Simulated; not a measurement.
# InNSc3, r2SCAN: a self-consistent calculation at fixed positions

Program: an electronic-structure code (development build), plane waves with its own PAW datasets. The cell is strained, with displaced atoms. It was generated, and needn't be a real material.

## Input

Lengths are in Å, energies in eV and positions fractional. Keys for the starting density, mixing and convergence are left out.

```yaml
crystal:
  lattice:
    - [4.434541, 0.034787, -0.046552]
    - [0.034787, 4.441975, 0.043496]
    - [-0.046552, 0.043496, 4.509161]
  atoms:
    - { symbol: In, position: [0.992059, 0.997947, 0.998113] }
    - { symbol: "N", position: [0.502172, 0.492803, 0.490484] }
    - { symbol: Sc, position: [0.50501, 0.498523, 0.991794] }
    - { symbol: Sc, position: [0.000953, 0.503788, 0.493545] }
    - { symbol: Sc, position: [0.497289, 0.998653, 0.506247] }
kpoints:
  mp_grid: { grid: [4, 4, 4], shift: [0.5, 0.0, 0.0] }
magnetization:
  spin_polarized: false
scf:
  occupations: { method: fermi_dirac }
  lower_state_search: "off"
hamiltonian:
  pseudopotentials: { kind: paw }
  xc: r2scan
basis:
  ecutwfc: 500
```

## Result

- Free energy: -12424.7928 eV per cell, -2484.9586 eV per atom (its zero depends on the PAW datasets)
- Energy extrapolated to zero smearing: -12424.7561 eV per cell
- Valence electrons: 51
- k-points at the start of the run: 32
- Spin: not polarised

Electrons near each atom are the smooth valence density's integral over a sphere (radii in Å: In 1.40, N 1.02, Sc 1.40). The spheres may overlap, only waves up to 11 Å⁻¹ are summed, and the values aren't ionic charges.

| Atom | Electrons |
|---|---|
| In 1 | 11.68 |
| N 2 | 4.95 |
| Sc 3 | 9.64 |
| Sc 4 | 9.68 |
| Sc 5 | 9.68 |

Long-wave Fourier components of the smooth valence density, as the integral over the cell of the density times exp(-iG·r), in electrons:

| h k l | d, Å | Re | Im |
|---|---|---|---|
| 0 0 1 | 4.508 | -2.50 | 0.29 |
| 0 1 0 | 4.441 | -2.50 | 0.13 |
| 1 0 0 | 4.433 | -2.51 | 0.63 |
| 0 1 1 | 3.195 | 5.05 | 0.50 |
| 1 0 -1 | 3.195 | 5.06 | 1.27 |
| 1 1 0 | 3.163 | 4.99 | 0.50 |
| 0 1 -1 | 3.133 | 4.96 | -0.50 |
| 1 0 1 | 3.128 | 4.94 | 0.15 |
| 1 -1 0 | 3.113 | 4.91 | -0.36 |
| 1 -1 -1 | 2.596 | 20.0 | 0.16 |
| 1 1 -1 | 2.590 | 19.9 | -0.02 |
| 1 1 1 | 2.588 | 19.9 | 0.35 |
| 1 -1 1 | 2.528 | 19.4 | 0.52 |
| 0 0 2 | 2.254 | 22.3 | 0.94 |

This state isn't known to be the ground state.
